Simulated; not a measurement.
# Sm2Mn4, r2SCAN: a self-consistent calculation at fixed positions

Program: an electronic-structure code (development build), plane waves with its own PAW datasets. The cell is a known structure type with other elements put in, at an estimated volume. It was generated, and needn't be a real material.

## Input

Lengths are in Å, energies in eV and positions fractional. Keys for the starting density, mixing and convergence are left out.

```yaml
crystal:
  lattice:
    - [0.0, 3.820083, 3.820083]
    - [3.820083, 0.0, 3.820083]
    - [3.820083, 3.820083, 0.0]
  atoms:
    - { symbol: Sm, position: [0.0, 0.0, 0.0] }
    - { symbol: Sm, position: [0.25, 0.25, 0.25] }
    - { symbol: Mn, position: [0.625, 0.625, 0.625] }
    - { symbol: Mn, position: [0.125, 0.625, 0.625] }
    - { symbol: Mn, position: [0.625, 0.625, 0.125] }
    - { symbol: Mn, position: [0.625, 0.125, 0.625] }
kpoints:
  mp_grid: { grid: [4, 4, 4], shift: [0.0, 0.0, 0.0] }
magnetization:
  spin_polarized: false
scf:
  occupations: { method: gaussian, width: 0.0279 }
  lower_state_search: standard
hamiltonian:
  pseudopotentials: { kind: paw }
  xc: r2scan
basis:
  ecutwfc: 500
```

## Result

- Free energy: -32116.7450 eV per cell, -5352.7908 eV per atom (its zero depends on the PAW datasets)
- Energy extrapolated to zero smearing: -32116.7416 eV per cell
- Valence electrons: 92
- k-points at the start of the run: 36 (the crystal's symmetry wasn't imposed)
- Spin: not polarised

Electrons near each atom are the smooth valence density's integral over a sphere (radii in Å: Sm 1.40, Mn 1.40). The spheres may overlap, only waves up to 11 Å⁻¹ are summed, and the values aren't ionic charges.

| Atom | Electrons |
|---|---|
| Sm 1 | 13.77 |
| Sm 2 | 13.77 |
| Mn 3 | 14.39 |
| Mn 4 | 14.39 |
| Mn 5 | 14.39 |
| Mn 6 | 14.39 |

Long-wave Fourier components of the smooth valence density, as the integral over the cell of the density times exp(-iG·r), in electrons:

| h k l | d, Å | Re | Im |
|---|---|---|---|
| 0 0 1 | 4.411 | -6.08 | 6.08 |
| 0 1 0 | 4.411 | -6.08 | 6.08 |
| 1 0 0 | 4.411 | -6.08 | 6.08 |
| 1 1 1 | 4.411 | -6.08 | -6.08 |
| 0 1 -1 | 2.701 | 15.4 | 0.00 |
| 1 0 -1 | 2.701 | 15.4 | 0.00 |
| 1 1 2 | 2.701 | 15.4 | 0.00 |
| 1 2 1 | 2.701 | 15.4 | 0.00 |
| 1 -1 0 | 2.701 | 15.4 | 0.00 |
| 2 1 1 | 2.701 | 15.4 | 0.00 |
| 1 1 -1 | 2.304 | 18.4 | -18.4 |
| 1 2 0 | 2.304 | 18.4 | 18.4 |
| 1 2 2 | 2.304 | 18.4 | -18.4 |
| 2 1 0 | 2.304 | 18.4 | 18.4 |

This state isn't known to be the ground state. Spin polarisation was switched off, and a magnetic state may lie much lower.
